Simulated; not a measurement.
# BaInGeH, r2SCAN with spin-orbit coupling: a self-consistent calculation at fixed positions

Program: an electronic-structure code (development build), plane waves with its own PAW datasets. The cell is a known structure type with other elements put in, at an estimated volume. It was generated, and needn't be a real material.

## Input

Lengths are in Å, energies in eV and positions fractional. Keys for the starting density, mixing and convergence are left out.

```yaml
crystal:
  lattice:
    - [2.275823, 3.94184, 0.0]
    - [-2.275823, 3.94184, 0.0]
    - [0.0, 0.0, 5.464335]
  atoms:
    - { symbol: Ba, position: [0.0, 0.0, 0.0] }
    - { symbol: In, position: [0.66667, 0.66666, 0.5395] }
    - { symbol: Ge, position: [0.33333, 0.33334, 0.4551] }
    - { symbol: H, position: [0.66667, 0.66666, 0.8703] }
kpoints:
  mp_grid: { grid: [5, 5, 4], shift: [0.0, 0.0, 0.0] }
magnetization:
  noncollinear: true
  spin_orbit: true
scf:
  occupations: { method: fermi_dirac }
hamiltonian:
  pseudopotentials: { kind: paw_fr }
  xc: r2scan
basis:
  ecutwfc: 500
```

## Result

- Free energy: -15871.4983 eV per cell, -3967.8746 eV per atom (its zero depends on the PAW datasets)
- Energy extrapolated to zero smearing: -15871.4964 eV per cell
- Valence electrons: 38
- k-points at the start of the run: 17
- Spin: spinor wavefunctions, with every site's spin moment under 0.01 μB

Electrons near each atom are the smooth valence density's integral over a sphere (radii in Å: Ba 1.40, In 1.40, Ge 1.40, H 0.66). The spheres may overlap, only waves up to 11 Å⁻¹ are summed, and the values aren't ionic charges.

| Atom | Electrons |
|---|---|
| Ba 1 | 7.33 |
| In 2 | 11.61 |
| Ge 3 | 12.96 |
| H 4 | 0.69 |

Long-wave Fourier components of the smooth valence density, as its integral over the cell times exp(-iG·r), in electrons:

| h k l | d, Å | Re | Im |
|---|---|---|---|
| 0 0 1 | 5.464 | -14.8 | -0.15 |
| 0 1 0 | 3.942 | -5.61 | -0.98 |
| 1 0 0 | 3.942 | -5.61 | -0.98 |
| 1 1 0 | 3.942 | -5.61 | 0.98 |
| 0 1 1 | 3.197 | 7.58 | 2.30 |
| 0 1 -1 | 3.197 | 16.9 | 1.99 |
| 1 0 1 | 3.197 | 7.58 | 2.30 |
| 1 0 -1 | 3.197 | 16.9 | 1.99 |
| 1 1 1 | 3.197 | 16.9 | -1.99 |
| 1 1 -1 | 3.197 | 7.58 | -2.30 |
| 0 0 2 | 2.732 | 16.5 | 2.27 |
| 1 2 0 | 2.276 | 15.9 | 0.00 |
| 1 -1 0 | 2.276 | 15.9 | 0.00 |
| 2 1 0 | 2.276 | 15.9 | 0.00 |

This state isn't known to be the ground state.
